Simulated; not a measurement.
# F8Ni4, r2SCAN: a self-consistent calculation at fixed positions

Program: an electronic-structure code (development build), plane waves with its own PAW datasets. The cell matches entry 2100984 of the Crystallography Open Database, at 0.979 times its volume per atom.

## Input

Lengths are in Å, energies in eV and positions fractional. Keys for the starting density, mixing and convergence are left out.

```yaml
crystal:
  lattice:
    - [4.61733799, 4.61733799, 0.0]
    - [0.0, 4.61733799, 3.06213808]
    - [4.61733799, 0.0, 3.06213808]
  atoms:
    - { symbol: F, position: [0.30369, 0.0, 0.0] }
    - { symbol: F, position: [0.80369, 0.5, 0.5] }
    - { symbol: F, position: [0.25, 0.55369, 0.94631] }
    - { symbol: F, position: [0.75, 0.05369, 0.44631] }
    - { symbol: F, position: [0.19631, 0.5, 0.5] }
    - { symbol: F, position: [0.69631, 0.0, 0.0] }
    - { symbol: F, position: [0.25, 0.94631, 0.55369] }
    - { symbol: F, position: [0.75, 0.44631, 0.05369] }
    - { symbol: Ni, position: [0.0, 0.0, 0.0] }
    - { symbol: Ni, position: [0.5, 0.5, 0.5] }
    - { symbol: Ni, position: [0.25, 0.25, 0.25] }
    - { symbol: Ni, position: [0.75, 0.75, 0.75] }
kpoints:
  mp_grid: { grid: [4, 4, 4], shift: [0.0, 0.0, 0.0] }
magnetization:
  spin_polarized: true
scf:
  occupations: { method: fermi_dirac }
hamiltonian:
  pseudopotentials: { kind: paw }
  xc: r2scan
basis:
  ecutwfc: 500
```

## Result

- Free energy: -29863.0658 eV per cell, -2488.5888 eV per atom (its zero depends on the PAW datasets)
- Energy extrapolated to zero smearing: -29863.0658 eV per cell
- Valence electrons: 128
- k-points at the start of the run: 36 (the crystal's symmetry wasn't imposed)
- Spin: collinear
- Total spin moment of the cell: about 0.0 μB

Electrons near each atom are the smooth valence density's integral over a sphere (radii in Å: F 0.96, Ni 1.38). The spheres may overlap, only waves up to 11 Å⁻¹ are summed, and the values aren't ionic charges. The spin moments are the program's own, from other spheres that don't overlap.

| Atom | Electrons | Spin moment, μB |
|---|---|---|
| F 1 | 6.77 | 0.04 |
| F 2 | 6.77 | 0.04 |
| F 3 | 6.77 | -0.04 |
| F 4 | 6.77 | -0.04 |
| F 5 | 6.77 | 0.04 |
| F 6 | 6.77 | 0.04 |
| F 7 | 6.77 | -0.04 |
| F 8 | 6.77 | -0.04 |
| Ni 9 | 17.65 | -1.70 |
| Ni 10 | 17.65 | -1.70 |
| Ni 11 | 17.65 | 1.70 |
| Ni 12 | 17.65 | 1.70 |

Long-wave Fourier components of the smooth valence density, as its integral over the cell times exp(-iG·r), in electrons:

| h k l | d, Å | Re | Im |
|---|---|---|---|
| 2 1 1 | 3.265 | 60.4 | 0.00 |
| 0 1 -1 | 3.265 | 60.4 | 0.00 |
| 1 0 -1 | 2.552 | 36.4 | 0.00 |
| 1 1 2 | 2.552 | 36.4 | 0.00 |
| 1 2 1 | 2.552 | 36.4 | 0.00 |
| 1 -1 0 | 2.552 | 36.4 | 0.00 |
| 2 0 2 | 2.309 | 18.0 | 0.00 |
| 2 2 0 | 2.309 | 18.0 | 0.00 |
| 0 0 2 | 2.233 | 31.8 | 0.00 |
| 0 2 0 | 2.233 | 31.8 | 0.00 |
| 2 0 0 | 2.233 | -31.8 | 0.00 |
| 2 2 2 | 2.233 | -31.8 | 0.00 |
| 1 2 -1 | 2.065 | -19.5 | 0.00 |
| 1 -1 2 | 2.065 | -19.5 | 0.00 |

This state isn't known to be the ground state.
